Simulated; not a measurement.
# CaMgC2O6, a composed functional: a self-consistent calculation at fixed positions

Program: an electronic-structure code (development build), plane waves with its own PAW datasets. The cell matches entry 9001011 of the Crystallography Open Database, at 0.965 times its volume per atom.

## Input

Lengths are in Å, energies in eV and positions fractional. Keys for the starting density, mixing and convergence are left out.

```yaml
crystal:
  lattice:
    - [2.38318889, 1.37593234, 5.3457198]
    - [-2.38318889, 1.37593234, 5.3457198]
    - [0.0, -2.75186468, 5.3457198]
  atoms:
    - { symbol: Ca, position: [0.0, 0.0, 0.0] }
    - { symbol: Mg, position: [0.5, 0.5, 0.5] }
    - { symbol: C, position: [0.24327, 0.24327, 0.24327] }
    - { symbol: C, position: [0.75673, 0.75673, 0.75673] }
    - { symbol: O, position: [0.4889, 0.9623, 0.2817] }
    - { symbol: O, position: [0.2817, 0.4889, 0.9623] }
    - { symbol: O, position: [0.9623, 0.2817, 0.4889] }
    - { symbol: O, position: [0.5111, 0.0377, 0.7183] }
    - { symbol: O, position: [0.7183, 0.5111, 0.0377] }
    - { symbol: O, position: [0.0377, 0.7183, 0.5111] }
kpoints:
  mp_grid: { grid: [5, 5, 5], shift: [0.0, 0.0, 0.0] }
magnetization:
  spin_polarized: false
scf:
  occupations: { method: gaussian, width: 0.1652 }
  lower_state_search: "off"
hamiltonian:
  pseudopotentials: { kind: paw }
  xc: { exchange: { rpw86: 0.23, rpbe: 0.77 }, correlation: lyp }
basis:
  ecutwfc: 420
```

## Result

- Free energy: -7692.2503 eV per cell, -769.2250 eV per atom (its zero depends on the PAW datasets)
- Energy extrapolated to zero smearing: -7692.2503 eV per cell
- Valence electrons: 64
- k-points at the start of the run: 23
- Spin: not polarised

Electrons near each atom are the smooth valence density's integral over a sphere (radii in Å: Ca 1.40, Mg 1.40, C 1.06, O 0.95). The spheres may overlap, only waves up to 11 Å⁻¹ are summed, and the values aren't ionic charges.

| Atom | Electrons |
|---|---|
| Ca 1 | 8.52 |
| Mg 2 | 9.57 |
| C 3 | 6.23 |
| C 4 | 6.23 |
| O 5 | 6.05 |
| O 6 | 6.05 |
| O 7 | 6.05 |
| O 8 | 6.05 |
| O 9 | 6.05 |
| O 10 | 6.05 |

Long-wave Fourier components of the smooth valence density, as its integral over the cell times exp(-iG·r), in electrons:

| h k l | d, Å | Re | Im |
|---|---|---|---|
| 1 1 1 | 5.346 | -5.07 | 0.00 |
| 0 0 1 | 3.998 | -3.12 | 0.00 |
| 0 1 0 | 3.998 | -3.12 | 0.00 |
| 1 0 0 | 3.998 | -3.12 | 0.00 |
| 0 1 1 | 3.670 | 1.56 | 0.00 |
| 1 0 1 | 3.670 | 1.56 | 0.00 |
| 1 1 0 | 3.670 | 1.56 | 0.00 |
| 1 1 2 | 2.876 | 23.4 | 0.00 |
| 1 2 1 | 2.876 | 23.4 | 0.00 |
| 2 1 1 | 2.876 | 23.4 | 0.00 |
| 2 2 2 | 2.673 | -16.2 | 0.00 |
| 1 2 2 | 2.533 | 2.06 | 0.00 |
| 2 1 2 | 2.533 | 2.06 | 0.00 |
| 2 2 1 | 2.533 | 2.06 | 0.00 |

This state isn't known to be the ground state.
